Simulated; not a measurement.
# Ge4O8, revPBE: a self-consistent calculation at fixed positions

Program: an electronic-structure code (development build), plane waves with its own PAW datasets. The cell is strained, with displaced atoms. It was generated, and needn't be a real material.

## Input

Lengths are in Å, energies in eV and positions fractional. Keys for the starting density, mixing and convergence are left out.

```yaml
crystal:
  lattice:
    - [4.453222, 0.102323, 0.063735]
    - [0.102323, 4.212087, -0.014301]
    - [0.063735, -0.014301, 4.579764]
  atoms:
    - { symbol: Ge, position: [0.996256, 0.002532, 0.997506] }
    - { symbol: Ge, position: [0.493838, 0.00919, 0.49876] }
    - { symbol: Ge, position: [0.503582, 0.493585, 0.999874] }
    - { symbol: Ge, position: [0.987732, 0.498565, 0.49569] }
    - { symbol: O, position: [0.355047, 0.351552, 0.334761] }
    - { symbol: O, position: [0.151366, 0.653551, 0.858853] }
    - { symbol: O, position: [0.844773, 0.16348, 0.656326] }
    - { symbol: O, position: [0.669802, 0.853997, 0.160855] }
    - { symbol: O, position: [0.648262, 0.656573, 0.643309] }
    - { symbol: O, position: [0.859685, 0.344562, 0.165445] }
    - { symbol: O, position: [0.137604, 0.859831, 0.357219] }
    - { symbol: O, position: [0.346159, 0.153941, 0.84053] }
kpoints:
  mp_grid: { grid: [4, 4, 4], shift: [0.0, 0.0, 0.0] }
magnetization:
  spin_polarized: false
scf:
  occupations: { method: fermi_dirac, width: 0.0557 }
  lower_state_search: "off"
hamiltonian:
  pseudopotentials: { kind: paw }
  xc: revpbe
basis:
  ecutwfc: 420
```

## Result

- Free energy: -21734.6821 eV per cell, -1811.2235 eV per atom (its zero depends on the PAW datasets)
- Energy extrapolated to zero smearing: -21734.6821 eV per cell
- Valence electrons: 104
- k-points at the start of the run: 36
- Spin: not polarised

Electrons near each atom are the smooth valence density's integral over a sphere (radii in Å: Ge 1.40, O 0.95). The spheres may overlap, only waves up to 11 Å⁻¹ are summed, and the values aren't ionic charges.

| Atom | Electrons |
|---|---|
| Ge 1 | 16.18 |
| Ge 2 | 15.90 |
| Ge 3 | 15.41 |
| Ge 4 | 15.87 |
| O 5 | 6.07 |
| O 6 | 6.05 |
| O 7 | 6.04 |
| O 8 | 6.04 |
| O 9 | 6.07 |
| O 10 | 6.10 |
| O 11 | 6.00 |
| O 12 | 6.06 |

Long-wave Fourier components of the smooth valence density, as the integral over the cell of the density times exp(-iG·r), in electrons:

| h k l | d, Å | Re | Im |
|---|---|---|---|
| 0 0 1 | 4.578 | -0.53 | -0.86 |
| 1 0 0 | 4.448 | 0.88 | 1.41 |
| 0 1 0 | 4.208 | 0.29 | -1.81 |
| 1 0 1 | 3.237 | 1.15 | -1.54 |
| 1 0 -1 | 3.146 | -0.18 | -0.05 |
| 1 1 0 | 3.132 | 0.17 | 0.15 |
| 0 1 -1 | 3.110 | -0.15 | -0.47 |
| 0 1 1 | 3.087 | -0.28 | 0.32 |
| 1 -1 0 | 2.987 | 0.76 | -1.72 |
| 1 1 1 | 2.603 | 29.5 | 2.62 |
| 1 1 -1 | 2.568 | 27.7 | 1.47 |
| 1 -1 1 | 2.530 | 28.5 | 1.12 |
| 1 -1 -1 | 2.474 | 27.7 | 2.18 |
| 0 0 2 | 2.289 | 21.9 | 1.06 |

This state isn't known to be the ground state.
